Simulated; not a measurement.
# Gd2Bi4O8I2Pt, a composed functional: a self-consistent calculation at fixed positions

Program: an electronic-structure code (development build), plane waves with its own PAW datasets. The cell is a crystal's, with a point defect. It was generated, and needn't be a real material.

## Input

Lengths are in Å, energies in eV and positions fractional. Keys for the starting density, mixing and convergence are left out.

```yaml
crystal:
  lattice:
    - [7.999408, -0.046607, 0.081246]
    - [-0.023303, 4.013004, 0.078539]
    - [0.099112, 0.19162, 9.581809]
  atoms:
    - { symbol: Gd, position: [0.984185, 0.991607, 3.7e-05], spin: 7.0 }
    - { symbol: Gd, position: [0.487371, 0.994626, 0.018713], spin: -7.0 }
    - { symbol: Bi, position: [0.240815, 0.479733, 0.732796] }
    - { symbol: Bi, position: [0.751585, 0.5271, 0.760984] }
    - { symbol: Bi, position: [0.222663, 0.52944, 0.276751] }
    - { symbol: Bi, position: [0.755768, 0.482558, 0.264154] }
    - { symbol: O, position: [0.249439, 0.9896, 0.860557] }
    - { symbol: O, position: [0.74294, 0.015933, 0.858096] }
    - { symbol: O, position: [0.968451, 0.516356, 0.851253] }
    - { symbol: O, position: [0.512169, 0.516467, 0.858737] }
    - { symbol: O, position: [0.255789, 0.076809, 0.154503] }
    - { symbol: O, position: [0.732749, 0.015212, 0.1573] }
    - { symbol: O, position: [0.022343, 0.500532, 0.138139] }
    - { symbol: O, position: [0.513631, 0.528684, 0.132212] }
    - { symbol: I, position: [0.974596, 0.001282, 0.498245] }
    - { symbol: I, position: [0.494513, 0.955041, 0.500302] }
    - { symbol: Pt, position: [0.617021, 0.475281, 0.529241] }
kpoints:
  mp_grid: { grid: [3, 5, 2], shift: [0.0, 0.0, 0.0] }
magnetization:
  spin_polarized: true
scf:
  occupations: { method: fermi_dirac }
hamiltonian:
  pseudopotentials: { kind: paw }
  xc: { exchange: slater, correlation: pbe }
total_charge: -1
basis:
  ecutwfc: 420
```

## Result

- Free energy: -97173.9154 eV per cell, -5716.1127 eV per atom (its zero depends on the PAW datasets)
- Energy extrapolated to zero smearing: -97173.8470 eV per cell
- Valence electrons: 197
- k-points at the start of the run: 16
- Spin: collinear
- Total spin moment of the cell: about 0.0 μB

Electrons near each atom are the smooth valence density's integral over a sphere (radii in Å: Gd 1.40, Bi 1.40, O 0.95, I 1.40, Pt 1.40). The spheres may overlap, only waves up to 11 Å⁻¹ are summed, and the values aren't ionic charges. The spin moments are the program's own, from other spheres that don't overlap.

| Atom | Electrons | Spin moment, μB |
|---|---|---|
| Gd 1 | 15.72 | 6.79 |
| Gd 2 | 15.87 | -6.71 |
| Bi 3 | 12.61 | 0.00 |
| Bi 4 | 13.28 | 0.00 |
| Bi 5 | 12.75 | 0.00 |
| Bi 6 | 12.80 | 0.00 |
| O 7 | 5.53 | 0.00 |
| O 8 | 5.63 | 0.00 |
| O 9 | 5.68 | 0.00 |
| O 10 | 5.57 | 0.00 |
| O 11 | 5.57 | 0.00 |
| O 12 | 5.60 | 0.00 |
| O 13 | 5.62 | 0.00 |
| O 14 | 5.58 | 0.00 |
| I 15 | 15.06 | 0.00 |
| I 16 | 15.76 | 0.00 |
| Pt 17 | 17.82 | 0.00 |

Long-wave Fourier components of the smooth valence density, as its integral over the cell times exp(-iG·r), in electrons:

| h k l | d, Å | Re | Im |
|---|---|---|---|
| 0 0 1 | 9.575 | 9.50 | 0.94 |
| 1 0 0 | 7.998 | -10.2 | 14.9 |
| 1 0 1 | 6.202 | 6.82 | -10.1 |
| 1 0 -1 | 6.076 | 13.4 | -6.48 |
| 0 0 2 | 4.787 | 14.5 | -3.14 |
| 1 0 2 | 4.146 | -13.1 | 16.9 |
| 1 0 -2 | 4.070 | -11.5 | 1.10 |
| 0 1 0 | 4.010 | -3.62 | 2.52 |
| 2 0 0 | 3.999 | 10.7 | -9.98 |
| 0 1 1 | 3.752 | 13.9 | -5.15 |
| 2 0 1 | 3.718 | 1.25 | 10.3 |
| 2 0 -1 | 3.663 | 4.79 | 12.5 |
| 0 1 -1 | 3.648 | 16.9 | 3.82 |
| 1 -1 0 | 3.603 | 6.10 | -5.31 |

This state isn't known to be the ground state.
